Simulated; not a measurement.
# ZrAu2Sn2, r2SCAN with spin-orbit coupling: a self-consistent calculation at fixed positions

Program: an electronic-structure code (development build), plane waves with its own PAW datasets. The cell is a known structure type with other elements put in, at an estimated volume. It was generated, and needn't be a real material.

## Input

Lengths are in Å, energies in eV and positions fractional. Keys for the starting density, mixing and convergence are left out.

```yaml
crystal:
  lattice:
    - [0.0, 4.499942, 0.0]
    - [4.499942, 0.0, 0.0]
    - [2.249971, 2.249971, -5.195757]
  atoms:
    - { symbol: Zr, position: [0.0, 0.0, 0.0] }
    - { symbol: Au, position: [0.75, 0.25, 0.5] }
    - { symbol: Au, position: [0.25, 0.75, 0.5] }
    - { symbol: Sn, position: [0.379, 0.379, 0.242] }
    - { symbol: Sn, position: [0.621, 0.621, 0.758] }
kpoints:
  mp_grid: { grid: [4, 4, 4], shift: [0.0, 0.0, 0.5] }
magnetization:
  noncollinear: true
  spin_orbit: true
scf:
  occupations: { method: fermi_dirac }
hamiltonian:
  pseudopotentials: { kind: paw_fr }
  xc: r2scan
basis:
  ecutwfc: 500
```

## Result

- Free energy: -42523.2781 eV per cell, -8504.6556 eV per atom (its zero depends on the PAW datasets)
- Energy extrapolated to zero smearing: -42523.2322 eV per cell
- Valence electrons: 78
- k-points at the start of the run: 64 (the crystal's symmetry wasn't imposed)
- Spin: spinor wavefunctions, with every site's spin moment under 0.01 μB

Electrons near each atom are the smooth valence density's integral over a sphere (radii in Å: Zr 1.40, Au 1.40, Sn 1.40). The spheres may overlap, only waves up to 11 Å⁻¹ are summed, and the values aren't ionic charges.

| Atom | Electrons |
|---|---|
| Zr 1 | 9.70 |
| Au 2 | 18.10 |
| Au 3 | 18.10 |
| Sn 4 | 12.64 |
| Sn 5 | 12.64 |

Long-wave Fourier components of the smooth valence density, as its integral over the cell times exp(-iG·r), in electrons:

| h k l | d, Å | Re | Im |
|---|---|---|---|
| 0 0 1 | 5.196 | -21.8 | 0.00 |
| 0 1 0 | 4.129 | -6.95 | 0.00 |
| 0 1 1 | 4.129 | -6.95 | 0.00 |
| 1 0 0 | 4.129 | -6.95 | 0.00 |
| 1 0 1 | 4.129 | -6.95 | 0.00 |
| 1 1 1 | 3.182 | -1.37 | 0.00 |
| 1 -1 0 | 3.182 | -1.37 | 0.00 |
| 0 1 2 | 2.745 | 15.0 | 0.00 |
| 0 1 -1 | 2.745 | 15.0 | 0.00 |
| 1 0 2 | 2.745 | 15.0 | 0.00 |
| 1 0 -1 | 2.745 | 15.0 | 0.00 |
| 1 1 0 | 2.713 | 27.1 | 0.00 |
| 1 1 2 | 2.713 | 27.1 | 0.00 |
| 1 -1 1 | 2.713 | 27.1 | 0.00 |

This state isn't known to be the ground state.
